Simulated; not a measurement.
# La2Fe4, PBE: a self-consistent calculation at fixed positions

Program: an electronic-structure code (development build), plane waves with its own PAW datasets. The cell is a known structure type with other elements put in, at an estimated volume. It was generated, and needn't be a real material.

## Input

Lengths are in Å, energies in eV and positions fractional. Keys for the starting density, mixing and convergence are left out.

```yaml
crystal:
  lattice:
    - [0.0, 3.888699, 3.888699]
    - [3.888699, 0.0, 3.888699]
    - [3.888699, 3.888699, 0.0]
  atoms:
    - { symbol: La, position: [0.0, 0.0, 0.0] }
    - { symbol: La, position: [0.25, 0.25, 0.25] }
    - { symbol: Fe, position: [0.625, 0.625, 0.625] }
    - { symbol: Fe, position: [0.125, 0.625, 0.625] }
    - { symbol: Fe, position: [0.625, 0.625, 0.125] }
    - { symbol: Fe, position: [0.625, 0.125, 0.625] }
kpoints:
  mp_grid: { grid: [4, 4, 4], shift: [0.0, 0.0, 0.0] }
magnetization:
  spin_polarized: false
scf:
  occupations: { method: fermi_dirac }
  lower_state_search: "off"
hamiltonian:
  pseudopotentials: { kind: paw }
  xc: pbe
basis:
  ecutwfc: 420
```

## Result

- Free energy: -30419.3896 eV per cell, -5069.8983 eV per atom (its zero depends on the PAW datasets)
- Energy extrapolated to zero smearing: -30419.1137 eV per cell
- Valence electrons: 86
- k-points at the start of the run: 8
- Spin: not polarised

Electrons near each atom are the smooth valence density's integral over a sphere (radii in Å: La 1.40, Fe 1.40). The spheres may overlap, only waves up to 11 Å⁻¹ are summed, and the values aren't ionic charges.

| Atom | Electrons |
|---|---|
| La 1 | 8.31 |
| La 2 | 8.31 |
| Fe 3 | 15.43 |
| Fe 4 | 15.43 |
| Fe 5 | 15.43 |
| Fe 6 | 15.43 |

Long-wave Fourier components of the smooth valence density, as its integral over the cell times exp(-iG·r), in electrons:

| h k l | d, Å | Re | Im |
|---|---|---|---|
| 0 1 0 | 4.490 | -12.6 | 12.6 |
| 1 0 0 | 4.490 | -12.6 | 12.6 |
| 0 0 1 | 4.490 | -12.6 | 12.6 |
| 1 1 1 | 4.490 | -12.6 | -12.6 |
| 1 -1 0 | 2.750 | 6.72 | 0.00 |
| 0 1 -1 | 2.750 | 6.72 | 0.00 |
| 1 0 -1 | 2.750 | 6.72 | 0.00 |
| 1 2 1 | 2.750 | 6.72 | 0.00 |
| 2 1 1 | 2.750 | 6.72 | 0.00 |
| 1 1 2 | 2.750 | 6.72 | 0.00 |
| 0 2 1 | 2.345 | 16.0 | 16.0 |
| 1 2 0 | 2.345 | 16.0 | 16.0 |
| 2 0 1 | 2.345 | 16.0 | 16.0 |
| 2 1 0 | 2.345 | 16.0 | 16.0 |

This state isn't known to be the ground state.
